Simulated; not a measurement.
# CeGa5Dy, PBE +U: a self-consistent calculation at fixed positions

Program: an electronic-structure code (development build), plane waves with its own PAW datasets. The cell is a known structure type with other elements put in, at an estimated volume. It was generated, and needn't be a real material.

## Input

Lengths are in Å, energies in eV and positions fractional. Keys for the starting density, mixing and convergence are left out.

```yaml
crystal:
  lattice:
    - [4.43254074, 0.0, 0.0]
    - [0.0, 4.43254074, 0.0]
    - [0.0, 0.0, 7.26393334]
  atoms:
    - { symbol: Ce, position: [0.0, 0.0, 0.0], spin: 1.0 }
    - { symbol: Ga, position: [0.0, 0.5, 0.3103] }
    - { symbol: Ga, position: [0.5, 0.0, 0.3103] }
    - { symbol: Ga, position: [0.0, 0.5, 0.6897] }
    - { symbol: Ga, position: [0.5, 0.0, 0.6897] }
    - { symbol: Dy, position: [0.0, 0.0, 0.5], spin: 5.0 }
    - { symbol: Ga, position: [0.5, 0.5, 0.0] }
kpoints:
  mp_grid: { grid: [4, 4, 3], shift: [0.0, 0.0, 0.0] }
magnetization:
  spin_polarized: true
scf:
  occupations: { method: fermi_dirac, width: 0.1048 }
hamiltonian:
  pseudopotentials: { kind: paw }
  xc: pbe
  hubbard:
    projectors: atomic
    sites:
      - { species: Ce, l: f, u: 3.68, j: 0.9 }
      - { species: Dy, l: f, u: 5.36, j: 0.94 }
basis:
  ecutwfc: 420
```

## Result

- Free energy: -36095.7902 eV per cell, -5156.5415 eV per atom (its zero depends on the PAW datasets)
- Energy extrapolated to zero smearing: -36095.7283 eV per cell
- Valence electrons: 97
- k-points at the start of the run: 26 (the crystal's symmetry wasn't imposed)
- Spin: collinear
- Total spin moment of the cell: about 6.2 μB

Electrons near each atom are the smooth valence density's integral over a sphere (radii in Å: Ce 1.40, Ga 1.40, Dy 1.40). The spheres may overlap, only waves up to 11 Å⁻¹ are summed, and the values aren't ionic charges. The spin moments are the program's own, from other spheres that don't overlap.

| Atom | Electrons | Spin moment, μB |
|---|---|---|
| Ce 1 | 9.54 | 0.95 |
| Ga 2 | 12.17 | 0.01 |
| Ga 3 | 12.17 | 0.01 |
| Ga 4 | 12.17 | 0.01 |
| Ga 5 | 12.17 | 0.01 |
| Dy 6 | 18.41 | 5.03 |
| Ga 7 | 11.98 | 0.01 |

Long-wave Fourier components of the smooth valence density, as its integral over the cell times exp(-iG·r), in electrons:

| h k l | d, Å | Re | Im |
|---|---|---|---|
| 0 0 1 | 7.264 | -14.0 | 0.00 |
| 0 1 0 | 4.433 | 12.5 | 0.00 |
| 1 0 0 | 4.433 | 12.5 | 0.00 |
| 0 1 1 | 3.784 | -18.3 | 0.00 |
| 0 1 -1 | 3.784 | -18.3 | 0.00 |
| 1 0 1 | 3.784 | -18.3 | 0.00 |
| 1 0 -1 | 3.784 | -18.3 | 0.00 |
| 0 0 2 | 3.632 | 1.19 | 0.00 |
| 1 1 0 | 3.134 | -10.0 | 0.00 |
| 1 -1 0 | 3.134 | -10.0 | 0.00 |
| 1 1 1 | 2.878 | 14.0 | 0.00 |
| 1 1 -1 | 2.878 | 14.1 | 0.00 |
| 1 -1 1 | 2.878 | 14.0 | 0.00 |
| 1 -1 -1 | 2.878 | 14.1 | 0.00 |

This state isn't known to be the ground state. An open f shell has many self-consistent states, and a run often ends in a higher one.
